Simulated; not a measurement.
# Se6Zr2, PBE: a self-consistent calculation at fixed positions

Program: an electronic-structure code (development build), plane waves with its own PAW datasets. The cell is strained, with displaced atoms. It was generated, and needn't be a real material.

## Input

Lengths are in Å, energies in eV and positions fractional. Keys for the starting density, mixing and convergence are left out.

```yaml
crystal:
  lattice:
    - [5.467782, -0.007041, -0.034094]
    - [-0.004878, 3.743964, -0.051722]
    - [-1.301345, -0.12759, 9.349119]
  atoms:
    - { symbol: Se, position: [0.748157, 0.229793, 0.563625] }
    - { symbol: Se, position: [0.207858, 0.728597, 0.446933] }
    - { symbol: Zr, position: [0.286034, 0.257997, 0.659699] }
    - { symbol: Zr, position: [0.709008, 0.741283, 0.33532] }
    - { symbol: Se, position: [0.447522, 0.189571, 0.177241] }
    - { symbol: Se, position: [0.567943, 0.780802, 0.84254] }
    - { symbol: Se, position: [0.887962, 0.253891, 0.17888] }
    - { symbol: Se, position: [0.13823, 0.736041, 0.835092] }
kpoints:
  mp_grid: { grid: [4, 5, 2], shift: [0.5, 0.5, 0.5] }
magnetization:
  spin_polarized: false
scf:
  occupations: { method: fermi_dirac }
  lower_state_search: "off"
hamiltonian:
  pseudopotentials: { kind: paw }
  xc: pbe
basis:
  ecutwfc: 420
```

## Result

- Free energy: -41190.2444 eV per cell, -5148.7806 eV per atom (its zero depends on the PAW datasets)
- Energy extrapolated to zero smearing: -41190.2382 eV per cell
- Valence electrons: 120
- k-points at the start of the run: 20
- Spin: not polarised

Electrons near each atom are the smooth valence density's integral over a sphere (radii in Å: Se 1.40, Zr 1.40). The spheres may overlap, only waves up to 11 Å⁻¹ are summed, and the values aren't ionic charges.

| Atom | Electrons |
|---|---|
| Se 1 | 15.07 |
| Se 2 | 15.11 |
| Zr 3 | 9.99 |
| Zr 4 | 10.07 |
| Se 5 | 15.08 |
| Se 6 | 15.02 |
| Se 7 | 15.08 |
| Se 8 | 15.11 |

Long-wave Fourier components of the smooth valence density, as its integral over the cell times exp(-iG·r), in electrons:

| h k l | d, Å | Re | Im |
|---|---|---|---|
| 0 0 1 | 9.338 | -10.5 | -0.79 |
| 1 0 0 | 5.411 | -7.22 | 0.11 |
| 1 0 -1 | 5.005 | -17.9 | 1.35 |
| 0 0 2 | 4.669 | -16.0 | 1.44 |
| 1 0 1 | 4.414 | 7.88 | -1.74 |
| 1 0 -2 | 3.817 | -4.17 | -1.77 |
| 0 1 0 | 3.743 | 4.65 | 0.57 |
| 0 1 -1 | 3.508 | 23.3 | 3.87 |
| 0 1 1 | 3.442 | -17.1 | 0.77 |
| 1 0 2 | 3.307 | 15.6 | -0.61 |
| 0 0 3 | 3.113 | -41.4 | 8.57 |
| 1 -1 0 | 3.087 | -24.7 | 1.58 |
| 1 1 0 | 3.069 | 10.8 | 4.31 |
| 1 1 -1 | 3.010 | -11.8 | -8.79 |

This state isn't known to be the ground state.
